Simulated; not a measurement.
# Ba2Ir2In8, r2SCAN: a self-consistent calculation at fixed positions

Program: an electronic-structure code (development build), plane waves with its own PAW datasets. The cell is a slab in vacuum. It was generated, and needn't be a real material.

## Input

Lengths are in Å, energies in eV and positions fractional. Keys for the starting density, mixing and convergence are left out.

```yaml
crystal:
  lattice:
    - [4.488696, 0.0, 0.0]
    - [-0.705457, -8.644482, 0.0]
    - [0.0, 0.0, 23.76083574]
  atoms:
    - { symbol: Ba, position: [0.991605, 0.255787, 0.45944216] }
    - { symbol: Ba, position: [0.996114, 0.753277, 0.38946752] }
    - { symbol: Ir, position: [0.981078, 0.266391, 0.64226848] }
    - { symbol: Ir, position: [0.99464, 0.75768, 0.52183835] }
    - { symbol: In, position: [0.499409, 0.07427, 0.35792147] }
    - { symbol: In, position: [0.512939, 0.433291, 0.35773153] }
    - { symbol: In, position: [0.483952, 0.574445, 0.48810319] }
    - { symbol: In, position: [0.488639, 0.943878, 0.48947747] }
    - { symbol: In, position: [0.49135, 0.271269, 0.56784939] }
    - { symbol: In, position: [0.495669, 0.77065, 0.60066916] }
    - { symbol: In, position: [0.993882, 0.011762, 0.58324014] }
    - { symbol: In, position: [0.998893, 0.514998, 0.58369105] }
kpoints:
  mp_grid: { grid: [4, 2, 1], shift: [0.5, 0.0, 0.0] }
magnetization:
  spin_polarized: false
scf:
  occupations: { method: gaussian, width: 0.0126 }
  lower_state_search: "off"
hamiltonian:
  pseudopotentials: { kind: paw }
  xc: r2scan
efield:
  axis: 3
  dipole_correction: true
basis:
  ecutwfc: 500
```

## Result

- Free energy: -80719.7361 eV per cell, -6726.6447 eV per atom (its zero depends on the PAW datasets)
- Energy extrapolated to zero smearing: -80719.7361 eV per cell
- Valence electrons: 158
- k-points at the start of the run: 4
- Spin: not polarised

Electrons near each atom are the smooth valence density's integral over a sphere (radii in Å: Ba 1.40, Ir 1.40, In 1.40). The spheres may overlap, only waves up to 11 Å⁻¹ are summed, and the values aren't ionic charges.

| Atom | Electrons |
|---|---|
| Ba 1 | 7.40 |
| Ba 2 | 7.38 |
| Ir 3 | 15.83 |
| Ir 4 | 16.07 |
| In 5 | 11.37 |
| In 6 | 11.37 |
| In 7 | 11.52 |
| In 8 | 11.52 |
| In 9 | 11.48 |
| In 10 | 11.44 |
| In 11 | 11.55 |
| In 12 | 11.61 |

Long-wave Fourier components of the smooth valence density, as its integral over the cell times exp(-iG·r), in electrons:

| h k l | d, Å | Re | Im |
|---|---|---|---|
| 0 0 1 | 23.761 | -130 | 10.7 |
| 0 0 2 | 11.880 | 65.6 | -22.0 |
| 0 1 0 | 8.645 | -0.72 | -0.40 |
| 0 1 1 | 8.124 | 3.90 | -6.87 |
| 0 1 -1 | 8.124 | -3.54 | -5.47 |
| 0 0 3 | 7.920 | -3.80 | 31.0 |
| 0 1 2 | 6.990 | -2.80 | 20.7 |
| 0 1 -2 | 6.990 | 4.73 | 19.1 |
| 0 0 4 | 5.940 | -24.2 | -32.2 |
| 0 1 3 | 5.840 | -2.12 | -28.5 |
| 0 1 -3 | 5.840 | -1.33 | -28.2 |
| 0 1 4 | 4.896 | 7.33 | 23.5 |
| 0 1 -4 | 4.896 | -4.27 | 24.7 |
| 0 0 5 | 4.752 | 15.8 | 22.5 |

This state isn't known to be the ground state.
